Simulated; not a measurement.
# CePd3B, a composed functional: a self-consistent calculation at fixed positions

Program: an electronic-structure code (development build), plane waves with its own PAW datasets. The cell matches entry 1511029 of the Crystallography Open Database, at 1.005 times its volume per atom.

## Input

Lengths are in Å, energies in eV and positions fractional. Keys for the starting density, mixing and convergence are left out.

```yaml
crystal:
  lattice:
    - [4.211752, 0.0, 0.0]
    - [0.0, 4.211752, 0.0]
    - [0.0, 0.0, 4.211752]
  atoms:
    - { symbol: Ce, position: [0.0, 0.0, 0.0] }
    - { symbol: Pd, position: [0.0, 0.5, 0.5] }
    - { symbol: Pd, position: [0.5, 0.0, 0.5] }
    - { symbol: Pd, position: [0.5, 0.5, 0.0] }
    - { symbol: B, position: [0.5, 0.5, 0.5] }
kpoints:
  mp_grid: { grid: [3, 3, 3], shift: [0, 0, 0] }
magnetization:
  spin_polarized: false
scf:
  occupations: { method: fermi_dirac }
hamiltonian:
  pseudopotentials: { kind: paw }
  xc:
    exchange: pbe
    correlation: pbe
    exx: { coeff: 0.258, omega: 0.13 }
basis:
  ecutwfc: 420
```

## Result

The hybrid ran on the mesh above. Its free energy and density were then corrected to a 4×4×4 mesh, by adding the change that a PBE run showed between the two meshes.

- Free energy: -27662.9647 eV per cell, -5532.5929 eV per atom (its zero depends on the PAW datasets)
- Valence electrons: 69
- Spin: not polarised

Electrons near each atom are the smooth valence density's integral over a sphere (radii in Å: Ce 1.40, Pd 1.40, B 1.15). The spheres may overlap, only waves up to 11 Å⁻¹ are summed, and the values aren't ionic charges.

| Atom | Electrons |
|---|---|
| Ce 1 | 9.32 |
| Pd 2 | 17.70 |
| Pd 3 | 17.70 |
| Pd 4 | 17.69 |
| B 5 | 3.26 |

Long-wave Fourier components of the smooth valence density, as its integral over the cell times exp(-iG·r), in electrons:

| h k l | d, Å | Re | Im |
|---|---|---|---|
| 0 0 1 | 4.212 | -9.30 | 0.00 |
| 0 1 0 | 4.212 | -9.30 | 0.00 |
| 1 0 0 | 4.212 | -9.30 | 0.00 |
| 0 1 1 | 2.978 | -5.91 | 0.00 |
| 0 1 -1 | 2.978 | -5.91 | 0.00 |
| 1 0 1 | 2.978 | -5.91 | 0.00 |
| 1 0 -1 | 2.978 | -5.91 | 0.00 |
| 1 1 0 | 2.978 | -5.92 | 0.00 |
| 1 -1 0 | 2.978 | -5.92 | 0.00 |
| 1 1 1 | 2.432 | 30.6 | 0.00 |
| 1 1 -1 | 2.432 | 30.6 | 0.00 |
| 1 -1 1 | 2.432 | 30.6 | 0.00 |
| 1 -1 -1 | 2.432 | 30.6 | 0.00 |
| 0 0 2 | 2.106 | 26.2 | 0.00 |

This state isn't known to be the ground state.
